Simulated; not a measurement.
# Na6S5Pb, r2SCAN: a self-consistent calculation at fixed positions

Program: an electronic-structure code (development build), plane waves with its own PAW datasets. The cell is a known structure type with other elements put in, at an estimated volume. It was generated, and needn't be a real material.

## Input

Lengths are in Å, energies in eV and positions fractional. Keys for the starting density, mixing and convergence are left out.

```yaml
crystal:
  lattice:
    - [0.0, 0.0, 6.111046]
    - [4.246874, -4.246874, 3.055523]
    - [4.246874, 4.246874, -3.055523]
  atoms:
    - { symbol: Na, position: [0.283, 0.0, 0.586] }
    - { symbol: Na, position: [0.283, 0.414, 0.0] }
    - { symbol: Na, position: [0.697, 0.0, 0.414] }
    - { symbol: Na, position: [0.697, 0.586, 0.0] }
    - { symbol: S, position: [0.0, 0.272, 0.272] }
    - { symbol: S, position: [0.272, 0.728, 0.272] }
    - { symbol: S, position: [0.0, 0.728, 0.728] }
    - { symbol: S, position: [0.728, 0.272, 0.728] }
    - { symbol: S, position: [0.45, 0.0, 0.0] }
    - { symbol: Na, position: [0.75, 0.5, 0.5] }
    - { symbol: Na, position: [0.25, 0.5, 0.5] }
    - { symbol: Pb, position: [0.06, 0.0, 0.0] }
kpoints:
  mp_grid: { grid: [4, 3, 3], shift: [0.5, 0.5, 0.5] }
magnetization:
  spin_polarized: false
scf:
  occupations: { method: fermi_dirac }
  lower_state_search: "off"
hamiltonian:
  pseudopotentials: { kind: paw }
  xc: r2scan
basis:
  ecutwfc: 500
```

## Result

- Free energy: -25389.0412 eV per cell, -2115.7534 eV per atom (its zero depends on the PAW datasets)
- Energy extrapolated to zero smearing: -25389.0412 eV per cell
- Valence electrons: 98
- k-points at the start of the run: 12
- Spin: not polarised

Electrons near each atom are the smooth valence density's integral over a sphere (radii in Å: Na 1.40, S 1.32, Pb 1.40). The spheres may overlap, only waves up to 11 Å⁻¹ are summed, and the values aren't ionic charges.

| Atom | Electrons |
|---|---|
| Na 1 | 8.53 |
| Na 2 | 8.53 |
| Na 3 | 8.53 |
| Na 4 | 8.53 |
| S 5 | 5.61 |
| S 6 | 5.61 |
| S 7 | 5.61 |
| S 8 | 5.61 |
| S 9 | 5.57 |
| Na 10 | 8.70 |
| Na 11 | 8.70 |
| Pb 12 | 12.53 |

Long-wave Fourier components of the smooth valence density, as its integral over the cell times exp(-iG·r), in electrons:

| h k l | d, Å | Re | Im |
|---|---|---|---|
| 0 0 1 | 6.006 | -0.11 | 0.00 |
| 0 1 0 | 6.006 | -0.11 | 0.00 |
| 1 0 0 | 4.961 | 5.16 | -5.88 |
| 1 0 -1 | 4.961 | 5.16 | -5.88 |
| 1 1 0 | 4.961 | 5.16 | -5.88 |
| 1 1 -1 | 4.961 | 5.16 | -5.88 |
| 0 1 1 | 4.247 | 3.54 | 0.00 |
| 0 1 -1 | 4.247 | 3.54 | 0.00 |
| 1 0 1 | 3.226 | 3.89 | -3.52 |
| 1 0 -2 | 3.226 | 3.89 | -3.52 |
| 1 1 1 | 3.226 | 3.89 | -3.52 |
| 1 1 -2 | 3.226 | 3.89 | -3.52 |
| 1 2 0 | 3.226 | 3.89 | -3.52 |
| 1 2 -1 | 3.226 | 3.89 | -3.52 |

This state isn't known to be the ground state.
